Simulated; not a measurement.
# CdBa2, PBE0: a self-consistent calculation at fixed positions

Program: an electronic-structure code (development build), plane waves with its own PAW datasets. The cell matches entry 1542138 of the Crystallography Open Database, at 1.033 times its volume per atom.

## Input

Lengths are in Å, energies in eV and positions fractional. Keys for the starting density, mixing and convergence are left out.

```yaml
crystal:
  lattice:
    - [0.0, 4.31836, 0.0]
    - [4.31836, 0.0, 0.0]
    - [2.15918, 2.15918, -7.682475]
  atoms:
    - { symbol: Cd, position: [0.0, 0.0, 0.0] }
    - { symbol: Ba, position: [0.37, 0.37, 0.26] }
    - { symbol: Ba, position: [0.63, 0.63, 0.74] }
kpoints:
  mp_grid: { grid: [3, 3, 1], shift: [0, 0, 0] }
magnetization:
  spin_polarized: false
scf:
  occupations: { method: fermi_dirac, width: 0.0236 }
hamiltonian:
  pseudopotentials: { kind: paw }
  xc: pbe0
basis:
  ecutwfc: 420
```

## Result

The hybrid ran on the mesh above. Its free energy and density were then corrected to a 4×4×3 mesh, by adding the change that a PBE run showed between the two meshes.

- Free energy: -20164.7223 eV per cell, -6721.5741 eV per atom (its zero depends on the PAW datasets)
- Valence electrons: 40
- k-points at the start of the run: 4
- Spin: not polarised

Electrons near each atom are the smooth valence density's integral over a sphere (radii in Å: Cd 1.40, Ba 1.40). The spheres may overlap, only waves up to 11 Å⁻¹ are summed, and the values aren't ionic charges.

| Atom | Electrons |
|---|---|
| Cd 1 | 18.71 |
| Ba 2 | 7.33 |
| Ba 3 | 7.33 |

Long-wave Fourier components of the smooth valence density, as its integral over the cell times exp(-iG·r), in electrons:

| h k l | d, Å | Re | Im |
|---|---|---|---|
| 0 0 1 | 7.683 | 17.8 | 0.00 |
| 0 1 0 | 4.157 | 8.75 | 0.00 |
| 0 1 1 | 4.157 | 8.80 | 0.00 |
| 1 0 0 | 4.157 | 8.75 | 0.00 |
| 1 0 1 | 4.157 | 8.80 | 0.00 |
| 0 0 2 | 3.841 | 5.91 | 0.00 |
| 0 1 2 | 3.301 | 20.4 | 0.00 |
| 0 1 -1 | 3.301 | 20.3 | 0.00 |
| 1 0 2 | 3.301 | 20.4 | 0.00 |
| 1 0 -1 | 3.301 | 20.3 | 0.00 |
| 1 1 1 | 3.054 | 20.6 | 0.00 |
| 1 -1 0 | 3.054 | 20.7 | 0.00 |
| 1 1 0 | 2.838 | 12.3 | 0.00 |
| 1 1 2 | 2.838 | 12.4 | 0.00 |

This state isn't known to be the ground state.
